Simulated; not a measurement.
# EuSi2Al2, PBEsol +U: a self-consistent calculation at fixed positions

Program: an electronic-structure code (development build), plane waves with its own PAW datasets. The cell is strained, with displaced atoms. It was generated, and needn't be a real material.

## Input

Lengths are in Å, energies in eV and positions fractional. Keys for the starting density, mixing and convergence are left out.

```yaml
crystal:
  lattice:
    - [2.162783, 3.667705, 0.030047]
    - [-1.967147, 3.554754, -0.000902]
    - [0.053734, 0.029215, 7.358329]
  atoms:
    - { symbol: Eu, position: [0.992892, 0.028451, 0.99745] }
    - { symbol: Si, position: [0.327903, 0.318817, 0.27491] }
    - { symbol: Si, position: [0.683936, 0.660889, 0.719477] }
    - { symbol: Al, position: [0.309424, 0.349234, 0.630709] }
    - { symbol: Al, position: [0.646561, 0.685309, 0.366676] }
kpoints:
  mp_grid: { grid: [5, 5, 3], shift: [0.5, 0.0, 0.0] }
magnetization:
  spin_polarized: false
scf:
  occupations: { method: fermi_dirac }
hamiltonian:
  pseudopotentials: { kind: paw }
  xc: pbesol
  hubbard:
    projectors: all-electron-ortho-atomic
    sites: [{ species: Eu, l: f, u_eff: 6.51 }]
basis:
  ecutwfc: 420
```

## Result

- Free energy: -10949.1646 eV per cell, -2189.8329 eV per atom (its zero depends on the PAW datasets)
- Energy extrapolated to zero smearing: -10949.1127 eV per cell
- Valence electrons: 31
- k-points at the start of the run: 38
- Spin: not polarised

Electrons near each atom are the smooth valence density's integral over a sphere (radii in Å: Eu 1.40, Si 1.40, Al 1.40). The spheres may overlap, only waves up to 11 Å⁻¹ are summed, and the values aren't ionic charges.

| Atom | Electrons |
|---|---|
| Eu 1 | 14.59 |
| Si 2 | 3.46 |
| Si 3 | 3.46 |
| Al 4 | 2.15 |
| Al 5 | 2.17 |

Eigenvalues of the Hubbard occupation matrices (for one spin):

- Eu 1 4f: 0.00 0.01 0.01 0.09 1.00 1.00 1.00

Long-wave Fourier components of the smooth valence density, as its integral over the cell times exp(-iG·r), in electrons:

| h k l | d, Å | Re | Im |
|---|---|---|---|
| 0 0 1 | 7.358 | 10.8 | 0.20 |
| 0 0 2 | 3.679 | 7.61 | 0.24 |
| 1 0 0 | 3.668 | 8.65 | 0.44 |
| 1 1 0 | 3.607 | 7.96 | -1.56 |
| 0 1 0 | 3.500 | 8.28 | -1.95 |
| 1 0 1 | 3.305 | 9.29 | 0.88 |
| 1 0 -1 | 3.261 | 12.4 | 0.06 |
| 1 1 1 | 3.248 | 12.2 | -1.11 |
| 1 1 -1 | 3.229 | 9.39 | -1.51 |
| 0 1 -1 | 3.171 | 11.8 | -1.75 |
| 0 1 1 | 3.150 | 8.90 | -1.91 |
| 1 0 2 | 2.619 | 8.94 | 0.55 |
| 1 1 2 | 2.585 | 8.78 | -0.78 |
| 1 0 -2 | 2.576 | 8.55 | 0.17 |

This state isn't known to be the ground state.
